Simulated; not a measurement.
# CoC, a composed functional: a self-consistent calculation at fixed positions

Program: an electronic-structure code (development build), plane waves with its own PAW datasets. The cell is a known structure type with other elements put in, then strained and with its atoms displaced. It was generated, and needn't be a real material.

## Input

Lengths are in Å, energies in eV and positions fractional. Keys for the starting density, mixing and convergence are left out.

```yaml
crystal:
  lattice:
    - [3.179528, -0.00828, -0.010196]
    - [-0.00828, 3.161343, 0.003347]
    - [-0.010196, 0.003347, 3.16344]
  atoms:
    - { symbol: Co, position: [0.038268, 0.989019, 0.047607] }
    - { symbol: C, position: [0.445238, 0.500844, 0.483512] }
kpoints:
  mp_grid: { grid: [6, 6, 6], shift: [0.5, 0.5, 0.0] }
magnetization:
  spin_polarized: false
scf:
  occupations: { method: fermi_dirac }
  lower_state_search: "off"
hamiltonian:
  pseudopotentials: { kind: paw }
  xc: { exchange: { rpw86: 0.28, rpbe: 0.72 }, correlation: lda }
basis:
  ecutwfc: 420
```

## Result

- Free energy: -5418.8254 eV per cell, -2709.4127 eV per atom (its zero depends on the PAW datasets)
- Energy extrapolated to zero smearing: -5418.7457 eV per cell
- Valence electrons: 21
- k-points at the start of the run: 108
- Spin: not polarised

Electrons near each atom are the smooth valence density's integral over a sphere (radii in Å: Co 1.39, C 1.06). The spheres may overlap, only waves up to 11 Å⁻¹ are summed, and the values aren't ionic charges.

| Atom | Electrons |
|---|---|
| Co 1 | 15.95 |
| C 2 | 3.11 |

Long-wave Fourier components of the smooth valence density, as its integral over the cell times exp(-iG·r), in electrons:

| h k l | d, Å | Re | Im |
|---|---|---|---|
| 1 0 0 | 3.179 | 10.3 | -3.92 |
| 0 0 1 | 3.163 | 9.91 | -4.07 |
| 0 1 0 | 3.161 | 10.4 | 0.91 |
| 1 0 -1 | 2.250 | 11.9 | 0.95 |
| 1 -1 0 | 2.248 | 11.3 | -2.77 |
| 0 1 1 | 2.239 | 11.6 | -2.28 |
| 1 1 0 | 2.236 | 11.7 | -1.36 |
| 1 0 1 | 2.235 | 10.2 | -4.86 |
| 0 1 -1 | 2.234 | 11.1 | 3.65 |
| 1 -1 -1 | 1.837 | 8.14 | -0.29 |
| 1 1 -1 | 1.829 | 8.04 | 0.95 |
| 1 -1 1 | 1.827 | 6.59 | -5.41 |
| 1 1 1 | 1.823 | 7.20 | -4.35 |
| 2 0 0 | 1.590 | 7.21 | -3.25 |

This state isn't known to be the ground state.
